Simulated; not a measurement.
# CdOs3N, PBE with spin-orbit coupling: a self-consistent calculation at fixed positions

Program: an electronic-structure code (development build), plane waves with its own PAW datasets. The cell is a known structure type with other elements put in, at an estimated volume. It was generated, and needn't be a real material.

## Input

Lengths are in Å, energies in eV and positions fractional. Keys for the starting density, mixing and convergence are left out.

```yaml
crystal:
  lattice:
    - [3.96115, 0.0, 0.0]
    - [0.0, 3.96115, 0.0]
    - [0.0, 0.0, 3.96115]
  atoms:
    - { symbol: Cd, position: [0.0, 0.0, 0.0] }
    - { symbol: Os, position: [0.0, 0.5, 0.5], spin: 2, spin_axis: [1.0, 0.0, 0.0] }
    - { symbol: Os, position: [0.5, 0.0, 0.5], spin: 2, spin_axis: [-0.5, 0.86602, 0.0] }
    - { symbol: Os, position: [0.5, 0.5, 0.0], spin: 2, spin_axis: [-0.49999, -0.86603, 0.0] }
    - { symbol: "N", position: [0.5, 0.5, 0.5] }
kpoints:
  mp_grid: { grid: [5, 5, 5], shift: [0.5, 0.5, 0.5] }
magnetization:
  noncollinear: true
  spin_orbit: true
scf:
  occupations: { method: gaussian, width: 0.1254 }
hamiltonian:
  pseudopotentials: { kind: paw_fr }
  xc: pbe
basis:
  ecutwfc: 420
```

## Result

- Free energy: -42877.7990 eV per cell, -8575.5598 eV per atom (its zero depends on the PAW datasets)
- Energy extrapolated to zero smearing: -42877.7810 eV per cell
- Valence electrons: 73
- k-points at the start of the run: 39
- Spin: spinor wavefunctions, with every site's spin moment under 0.01 μB

Electrons near each atom are the smooth valence density's integral over a sphere (radii in Å: Cd 1.40, Os 1.40, N 1.02). The spheres may overlap, only waves up to 11 Å⁻¹ are summed, and the values aren't ionic charges.

| Atom | Electrons |
|---|---|
| Cd 1 | 19.26 |
| Os 2 | 15.41 |
| Os 3 | 15.41 |
| Os 4 | 15.41 |
| N 5 | 5.60 |

Long-wave Fourier components of the smooth valence density, as its integral over the cell times exp(-iG·r), in electrons:

| h k l | d, Å | Re | Im |
|---|---|---|---|
| 0 0 1 | 3.961 | 0.53 | 0.00 |
| 0 1 0 | 3.961 | 0.53 | 0.00 |
| 1 0 0 | 3.961 | 0.53 | 0.00 |
| 0 1 1 | 2.801 | 7.36 | 0.00 |
| 0 1 -1 | 2.801 | 7.36 | 0.00 |
| 1 0 1 | 2.801 | 7.36 | 0.00 |
| 1 0 -1 | 2.801 | 7.36 | 0.00 |
| 1 1 0 | 2.801 | 7.36 | 0.00 |
| 1 -1 0 | 2.801 | 7.36 | 0.00 |
| 1 1 1 | 2.287 | 27.4 | 0.00 |
| 1 1 -1 | 2.287 | 27.4 | 0.00 |
| 1 -1 1 | 2.287 | 27.4 | 0.00 |
| 1 -1 -1 | 2.287 | 27.4 | 0.00 |
| 0 0 2 | 1.981 | 26.2 | 0.00 |

This state isn't known to be the ground state.
